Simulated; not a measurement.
# BaNiY2O5, a composed functional +U: a self-consistent calculation at fixed positions

Program: an electronic-structure code (development build), plane waves with its own PAW datasets. The cell is a slab in vacuum. It was generated, and needn't be a real material.

## Input

Lengths are in Å, energies in eV and positions fractional. Keys for the starting density, mixing and convergence are left out.

```yaml
crystal:
  lattice:
    - [6.313236, 0.0, 0.0]
    - [0.890558, -3.619877, 0.0]
    - [0.0, 0.0, 21.50604682]
  atoms:
    - { symbol: Ba, position: [0.002714, 0.98376, 0.39523768] }
    - { symbol: Ni, position: [0.231485, 0.34624, 0.51458485] }
    - { symbol: "Y", position: [0.922996, 0.024221, 0.56046541] }
    - { symbol: "Y", position: [0.547331, 0.711455, 0.4646461] }
    - { symbol: O, position: [0.388931, 0.29836, 0.41610364] }
    - { symbol: O, position: [0.574279, 0.182547, 0.5314558] }
    - { symbol: O, position: [0.110368, 0.41131, 0.60476232] }
    - { symbol: O, position: [0.92474, 0.530983, 0.48592126] }
    - { symbol: O, position: [0.243581, 0.847179, 0.50873555] }
kpoints:
  mp_grid: { grid: [3, 5, 1], shift: [0.5, 0.0, 0.0] }
magnetization:
  spin_polarized: false
scf:
  occupations: { method: fermi_dirac }
  lower_state_search: "off"
hamiltonian:
  pseudopotentials: { kind: paw }
  xc:
    exchange: { pbe: { weight: 1.0, kappa: 0.521, mu: 0.2199 } }
    correlation: lda
  hubbard:
    projectors: all-electron-ortho-atomic
    sites: [{ species: Ni, l: d, u: 2.49, j: 0.49 }]
efield:
  axis: 3
  dipole_correction: true
basis:
  ecutwfc: 420
```

## Result

- Free energy: -22516.5121 eV per cell, -2501.8347 eV per atom (its zero depends on the PAW datasets)
- Energy extrapolated to zero smearing: -22516.4119 eV per cell
- Valence electrons: 80
- k-points at the start of the run: 8
- Spin: not polarised

Electrons near each atom are the smooth valence density's integral over a sphere (radii in Å: Ba 1.40, Ni 1.38, Y 1.40, O 0.95). The spheres may overlap, only waves up to 11 Å⁻¹ are summed, and the values aren't ionic charges.

| Atom | Electrons |
|---|---|
| Ba 1 | 7.37 |
| Ni 2 | 18.29 |
| Y 3 | 8.96 |
| Y 4 | 9.11 |
| O 5 | 5.59 |
| O 6 | 5.68 |
| O 7 | 5.54 |
| O 8 | 5.71 |
| O 9 | 5.84 |

Eigenvalues of the Hubbard occupation matrices (for one spin):

- Ni 2 3d: 0.59 0.71 0.97 0.99 0.99

Long-wave Fourier components of the smooth valence density, as its integral over the cell times exp(-iG·r), in electrons:

| h k l | d, Å | Re | Im |
|---|---|---|---|
| 0 0 1 | 21.506 | -73.7 | -0.97 |
| 0 0 2 | 10.753 | 57.6 | 0.33 |
| 0 0 3 | 7.169 | -38.1 | 2.14 |
| 1 0 0 | 6.130 | 8.59 | -18.1 |
| 1 0 1 | 5.896 | -5.38 | 21.0 |
| 1 0 -1 | 5.896 | -7.48 | 13.0 |
| 0 0 4 | 5.377 | 21.7 | -5.40 |
| 1 0 2 | 5.326 | -0.55 | -21.7 |
| 1 0 -2 | 5.326 | 2.97 | -6.79 |
| 1 0 3 | 4.659 | 6.29 | 20.6 |
| 1 0 -3 | 4.659 | 1.99 | 1.39 |
| 0 0 5 | 4.301 | -12.0 | 8.20 |
| 1 0 4 | 4.042 | -9.47 | -18.5 |
| 1 0 -4 | 4.042 | -4.30 | 1.03 |

This state isn't known to be the ground state.
